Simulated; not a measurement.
# Ni2GdPb2, PBE +U: a self-consistent calculation at fixed positions

Program: an electronic-structure code (development build), plane waves with its own PAW datasets. The cell is a known structure type with other elements put in, at an estimated volume. It was generated, and needn't be a real material.

## Input

Lengths are in Å, energies in eV and positions fractional. Keys for the starting density, mixing and convergence are left out.

```yaml
crystal:
  lattice:
    - [0.0, 4.48754204, 0.0]
    - [4.48754204, 0.0, 0.0]
    - [2.24377052, 2.24377052, -5.30345886]
  atoms:
    - { symbol: Ni, position: [0.75, 0.25, 0.5], spin: 2.0 }
    - { symbol: Ni, position: [0.25, 0.75, 0.5], spin: 2.0 }
    - { symbol: Gd, position: [0.0, 0.0, 0.0], spin: 7.0 }
    - { symbol: Pb, position: [0.375, 0.375, 0.25], spin: 0.0 }
    - { symbol: Pb, position: [0.625, 0.625, 0.75], spin: 0.0 }
kpoints:
  mp_grid: { grid: [4, 4, 4], shift: [0.0, 0.0, 0.0] }
magnetization:
  spin_polarized: true
scf:
  occupations: { method: tetrahedron }
hamiltonian:
  pseudopotentials: { kind: paw }
  xc: pbe
  hubbard:
    projectors: all-electron-ortho-atomic
    sites:
      - { species: Gd, l: f, u: 6.81, j: 0.75 }
      - { species: Ni, l: d, u: 7.46, j: 0.55 }
basis:
  ecutwfc: 420
```

## Result

- Free energy: -44819.6007 eV per cell, -8963.9201 eV per atom (its zero depends on the PAW datasets)
- Valence electrons: 82
- k-points at the start of the run: 36 (the crystal's symmetry wasn't imposed)
- Spin: collinear
- Total spin moment of the cell: about 9.1 μB

Electrons near each atom are the smooth valence density's integral over a sphere (radii in Å: Ni 1.38, Gd 1.40, Pb 1.40). The spheres may overlap, only waves up to 11 Å⁻¹ are summed, and the values aren't ionic charges. The spin moments are the program's own, from other spheres that don't overlap.

| Atom | Electrons | Spin moment, μB |
|---|---|---|
| Ni 1 | 17.55 | 0.95 |
| Ni 2 | 17.55 | 0.95 |
| Gd 3 | 15.52 | 7.17 |
| Pb 4 | 12.37 | -0.02 |
| Pb 5 | 12.37 | -0.02 |

Long-wave Fourier components of the smooth valence density, as its integral over the cell times exp(-iG·r), in electrons:

| h k l | d, Å | Re | Im |
|---|---|---|---|
| 0 0 1 | 5.303 | -18.1 | 0.00 |
| 0 1 0 | 4.133 | -0.94 | 0.00 |
| 1 0 0 | 4.133 | -0.94 | 0.00 |
| 0 1 1 | 4.133 | -0.94 | 0.00 |
| 1 0 1 | 4.133 | -0.94 | 0.00 |
| 1 -1 0 | 3.173 | -1.41 | 0.00 |
| 1 1 1 | 3.173 | -1.41 | 0.00 |
| 0 1 -1 | 2.777 | 19.3 | 0.00 |
| 1 0 -1 | 2.777 | 19.3 | 0.00 |
| 0 1 2 | 2.777 | 19.3 | 0.00 |
| 1 0 2 | 2.777 | 19.3 | 0.00 |
| 1 1 0 | 2.723 | 35.3 | 0.00 |
| 1 -1 1 | 2.723 | 35.3 | 0.00 |
| 1 -1 -1 | 2.723 | 35.3 | 0.00 |

This state isn't known to be the ground state.
